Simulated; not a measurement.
# Zn2P2Sr, r2SCAN: a self-consistent calculation at fixed positions

Program: an electronic-structure code (development build), plane waves with its own PAW datasets. The cell is a known structure type with other elements put in, then strained and with its atoms displaced. It was generated, and needn't be a real material.

## Input

Lengths are in Å, energies in eV and positions fractional. Keys for the starting density, mixing and convergence are left out.

```yaml
crystal:
  lattice:
    - [2.141837, 3.632611, -0.079386]
    - [-2.073414, 3.593107, 0.011592]
    - [-0.154018, -0.066263, 7.039615]
  atoms:
    - { symbol: Zn, position: [0.324483, 0.308446, 0.620842] }
    - { symbol: Zn, position: [0.64847, 0.666743, 0.382474] }
    - { symbol: P, position: [0.326801, 0.325336, 0.27206] }
    - { symbol: P, position: [0.688811, 0.680391, 0.713667] }
    - { symbol: Sr, position: [0.045554, 0.97981, 0.000936] }
kpoints:
  mp_grid: { grid: [5, 5, 3], shift: [0.5, 0.5, 0.0] }
magnetization:
  spin_polarized: false
scf:
  occupations: { method: fermi_dirac }
  lower_state_search: "off"
hamiltonian:
  pseudopotentials: { kind: paw }
  xc: r2scan
basis:
  ecutwfc: 500
```

## Result

- Free energy: -11728.6693 eV per cell, -2345.7339 eV per atom (its zero depends on the PAW datasets)
- Energy extrapolated to zero smearing: -11728.6691 eV per cell
- Valence electrons: 44
- k-points at the start of the run: 38
- Spin: not polarised

Electrons near each atom are the smooth valence density's integral over a sphere (radii in Å: Zn 1.40, P 1.39, Sr 1.40). The spheres may overlap, only waves up to 11 Å⁻¹ are summed, and the values aren't ionic charges.

| Atom | Electrons |
|---|---|
| Zn 1 | 11.33 |
| Zn 2 | 11.34 |
| P 3 | 4.64 |
| P 4 | 4.65 |
| Sr 5 | 8.06 |

Long-wave Fourier components of the smooth valence density, as the integral over the cell of the density times exp(-iG·r), in electrons:

| h k l | d, Å | Re | Im |
|---|---|---|---|
| 0 0 1 | 7.034 | -9.43 | 0.04 |
| 1 0 0 | 3.668 | -6.47 | -2.32 |
| 1 1 0 | 3.612 | -7.57 | -2.28 |
| 0 1 0 | 3.610 | -4.63 | 0.15 |
| 0 0 2 | 3.517 | 2.13 | -0.51 |
| 1 0 -1 | 3.316 | 5.91 | -2.18 |
| 0 1 1 | 3.249 | 17.8 | 1.61 |
| 1 1 -1 | 3.237 | 18.9 | 2.46 |
| 1 0 1 | 3.191 | 18.0 | -0.19 |
| 1 1 1 | 3.190 | 5.48 | -1.35 |
| 0 1 -1 | 3.176 | 3.67 | -0.07 |
| 1 0 -2 | 2.600 | 16.4 | 0.27 |
| 0 1 2 | 2.555 | -8.87 | -0.26 |
| 1 1 -2 | 2.543 | -7.59 | -3.35 |

This state isn't known to be the ground state.
